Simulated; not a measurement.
# B2V2, PBE: a self-consistent calculation at fixed positions

Program: an electronic-structure code (development build), plane waves with its own PAW datasets. The cell is strained, with displaced atoms. It was generated, and needn't be a real material.

## Input

Lengths are in Å, energies in eV and positions fractional. Keys for the starting density, mixing and convergence are left out.

```yaml
crystal:
  lattice:
    - [3.097051, -0.037996, 0.007628]
    - [1.598595, -4.017297, 0.043913]
    - [-0.007333, 0.029252, -2.922853]
  atoms:
    - { symbol: B, position: [0.430326, 0.108668, 0.765881] }
    - { symbol: B, position: [0.554244, 0.86382, 0.237629] }
    - { symbol: V, position: [0.143559, 0.690095, 0.749756] }
    - { symbol: V, position: [0.85347, 0.288278, 0.248542] }
kpoints:
  mp_grid: { grid: [6, 5, 6], shift: [0.5, 0.0, 0.0] }
magnetization:
  spin_polarized: false
scf:
  occupations: { method: cold, width: 0.1212 }
  lower_state_search: "off"
hamiltonian:
  pseudopotentials: { kind: paw }
  xc: pbe
basis:
  ecutwfc: 420
```

## Result

- Free energy: -6139.9525 eV per cell, -1534.9881 eV per atom (its zero depends on the PAW datasets)
- Energy extrapolated to zero smearing: -6139.9514 eV per cell
- Valence electrons: 32
- k-points at the start of the run: 90
- Spin: not polarised

Electrons near each atom are the smooth valence density's integral over a sphere (radii in Å: B 1.15, V 1.40). The spheres may overlap, only waves up to 11 Å⁻¹ are summed, and the values aren't ionic charges.

| Atom | Electrons |
|---|---|
| B 1 | 3.42 |
| B 2 | 3.42 |
| V 3 | 12.84 |
| V 4 | 12.83 |

Long-wave Fourier components of the smooth valence density, as the integral over the cell of the density times exp(-iG·r), in electrons:

| h k l | d, Å | Re | Im |
|---|---|---|---|
| 0 1 0 | 3.997 | -3.24 | -0.17 |
| 0 0 1 | 2.922 | 0.34 | 0.00 |
| 1 1 0 | 2.912 | 6.74 | 0.37 |
| 1 0 0 | 2.864 | 7.46 | -0.03 |
| 0 1 -1 | 2.382 | 11.8 | 0.70 |
| 0 1 1 | 2.337 | -11.4 | -0.83 |
| 1 1 -1 | 2.075 | 10.0 | 0.75 |
| 1 1 1 | 2.051 | -10.1 | -0.86 |
| 1 0 1 | 2.048 | 9.52 | 0.15 |
| 1 2 0 | 2.045 | -11.4 | -1.71 |
| 1 0 -1 | 2.042 | -9.65 | -0.07 |
| 0 2 0 | 1.998 | -9.05 | -1.24 |
| 1 -1 0 | 1.995 | -10.9 | 0.63 |
| 1 2 -1 | 1.690 | 2.95 | 0.45 |

This state isn't known to be the ground state.
